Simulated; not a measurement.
# In2Br6, HSE06: a self-consistent calculation at fixed positions

Program: an electronic-structure code (development build), plane waves with its own PAW datasets. The cell is strained, with displaced atoms. It was generated, and needn't be a real material.

## Input

Lengths are in Å, energies in eV and positions fractional. Keys for the starting density, mixing and convergence are left out.

```yaml
crystal:
  lattice:
    - [6.67294, -0.007399, 0.007906]
    - [3.34295, -5.98869, -0.058813]
    - [2.159688, -0.070038, -6.472447]
  atoms:
    - { symbol: In, position: [0.125135, 0.684001, 0.995468] }
    - { symbol: In, position: [0.795116, 0.363232, 0.987702] }
    - { symbol: Br, position: [0.234421, 0.99864, 0.740835] }
    - { symbol: Br, position: [0.712107, 0.001939, 0.260091] }
    - { symbol: Br, position: [0.943987, 0.655295, 0.73589] }
    - { symbol: Br, position: [0.447863, 0.631756, 0.237273] }
    - { symbol: Br, position: [0.037458, 0.346564, 0.245315] }
    - { symbol: Br, position: [0.585491, 0.355765, 0.759576] }
kpoints:
  mp_grid: { grid: [2, 2, 2], shift: [0, 0, 0] }
magnetization:
  spin_polarized: false
scf:
  occupations: { method: fermi_dirac }
hamiltonian:
  pseudopotentials: { kind: paw }
  xc: hse06
basis:
  ecutwfc: 420
```

## Result

The hybrid ran on the mesh above. Its free energy and density were then corrected to a 3×3×3 mesh, by adding the change that a PBE run showed between the two meshes.

- Free energy: -27919.9624 eV per cell, -3489.9953 eV per atom (its zero depends on the PAW datasets)
- Valence electrons: 68
- k-points at the start of the run: 8
- Spin: not polarised

Electrons near each atom are the smooth valence density's integral over a sphere (radii in Å: In 1.40, Br 1.40). The spheres may overlap, only waves up to 11 Å⁻¹ are summed, and the values aren't ionic charges.

| Atom | Electrons |
|---|---|
| In 1 | 11.19 |
| In 2 | 11.39 |
| Br 3 | 6.03 |
| Br 4 | 6.02 |
| Br 5 | 6.11 |
| Br 6 | 6.12 |
| Br 7 | 6.05 |
| Br 8 | 6.14 |

Long-wave Fourier components of the smooth valence density, as the integral over the cell of the density times exp(-iG·r), in electrons:

| h k l | d, Å | Re | Im |
|---|---|---|---|
| 0 0 1 | 6.474 | 22.0 | 1.11 |
| 0 1 0 | 5.984 | -13.7 | 1.43 |
| 1 0 0 | 5.608 | 10.2 | 4.23 |
| 1 1 0 | 5.587 | 10.3 | -0.25 |
| 1 1 1 | 5.002 | 9.89 | 2.69 |
| 1 0 1 | 4.950 | 11.4 | 4.70 |
| 0 1 1 | 4.441 | -11.3 | 0.87 |
| 0 1 -1 | 4.349 | -10.4 | 1.34 |
| 1 0 -1 | 3.766 | 6.05 | 0.13 |
| 1 1 -1 | 3.731 | 8.63 | -1.32 |
| 1 -1 0 | 3.382 | -15.8 | -6.86 |
| 1 2 0 | 3.369 | -18.9 | 0.74 |
| 2 1 1 | 3.282 | 11.5 | 5.90 |
| 1 2 1 | 3.245 | 3.13 | 1.54 |

This state isn't known to be the ground state.
